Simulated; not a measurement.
# PtCoF6Pd, PBE with spin-orbit coupling: a self-consistent calculation at fixed positions

Program: an electronic-structure code (development build), plane waves with its own PAW datasets. The cell is a crystal's, with a point defect. It was generated, and needn't be a real material.

## Input

Lengths are in Å, energies in eV and positions fractional. Keys for the starting density, mixing and convergence are left out.

```yaml
crystal:
  lattice:
    - [5.113396, -0.0113, 0.049669]
    - [-2.566484, 4.409913, -0.036977]
    - [0.052252, -2.949081, 4.755339]
  atoms:
    - { symbol: Pt, position: [0.013086, 0.010311, 0.005543] }
    - { symbol: Co, position: [0.503563, 0.007383, 0.501985] }
    - { symbol: F, position: [0.231025, 0.863867, 0.740364] }
    - { symbol: F, position: [0.875358, 0.117903, 0.761871] }
    - { symbol: F, position: [0.649441, 0.519652, 0.736303] }
    - { symbol: F, position: [0.778466, 0.128642, 0.249062] }
    - { symbol: F, position: [0.118188, 0.867731, 0.235226] }
    - { symbol: F, position: [0.339744, 0.474304, 0.242164] }
    - { symbol: Pd, position: [0.279766, 0.474598, 0.663218] }
kpoints:
  mp_grid: { grid: [4, 5, 4], shift: [0.0, 0.0, 0.0] }
magnetization:
  noncollinear: true
  spin_orbit: true
scf:
  occupations: { method: fermi_dirac, width: 0.1072 }
hamiltonian:
  pseudopotentials: { kind: paw_fr }
  xc: pbe
basis:
  ecutwfc: 420
```

## Result

- Free energy: -29498.1832 eV per cell, -3277.5759 eV per atom (its zero depends on the PAW datasets)
- Energy extrapolated to zero smearing: -29498.0032 eV per cell
- Valence electrons: 95
- k-points at the start of the run: 42
- Spin: spinor wavefunctions, with every site's spin moment under 0.01 μB

Electrons near each atom are the smooth valence density's integral over a sphere (radii in Å: Pt 1.40, Co 1.39, F 0.96, Pd 1.40). The spheres may overlap, only waves up to 11 Å⁻¹ are summed, and the values aren't ionic charges.

| Atom | Electrons |
|---|---|
| Pt 1 | 17.98 |
| Co 2 | 16.60 |
| F 3 | 6.81 |
| F 4 | 6.76 |
| F 5 | 6.87 |
| F 6 | 6.77 |
| F 7 | 6.74 |
| F 8 | 6.83 |
| Pd 9 | 17.68 |

Long-wave Fourier components of the smooth valence density, as its integral over the cell times exp(-iG·r), in electrons:

| h k l | d, Å | Re | Im |
|---|---|---|---|
| 0 0 1 | 4.747 | -7.73 | 12.3 |
| 1 0 0 | 4.232 | 0.33 | -14.9 |
| 0 1 -1 | 4.214 | 7.36 | 12.8 |
| 1 -1 0 | 4.207 | 4.81 | 13.4 |
| 1 -1 1 | 3.795 | 19.2 | -2.44 |
| 0 1 0 | 3.736 | 17.6 | -3.22 |
| 1 0 -1 | 3.728 | 23.2 | 8.75 |
| 1 0 1 | 2.790 | 27.5 | 1.23 |
| 0 1 -2 | 2.776 | 22.7 | -10.0 |
| 1 -1 -1 | 2.749 | 23.4 | -7.09 |
| 2 -1 0 | 2.556 | 16.6 | -5.36 |
| 1 -2 1 | 2.551 | 17.8 | 1.27 |
| 1 1 -1 | 2.541 | 15.0 | -6.71 |
| 1 -1 2 | 2.417 | 1.06 | -8.67 |

A later search on this cell and these settings reached a state 109 meV per atom lower, so the state above isn't the ground state.
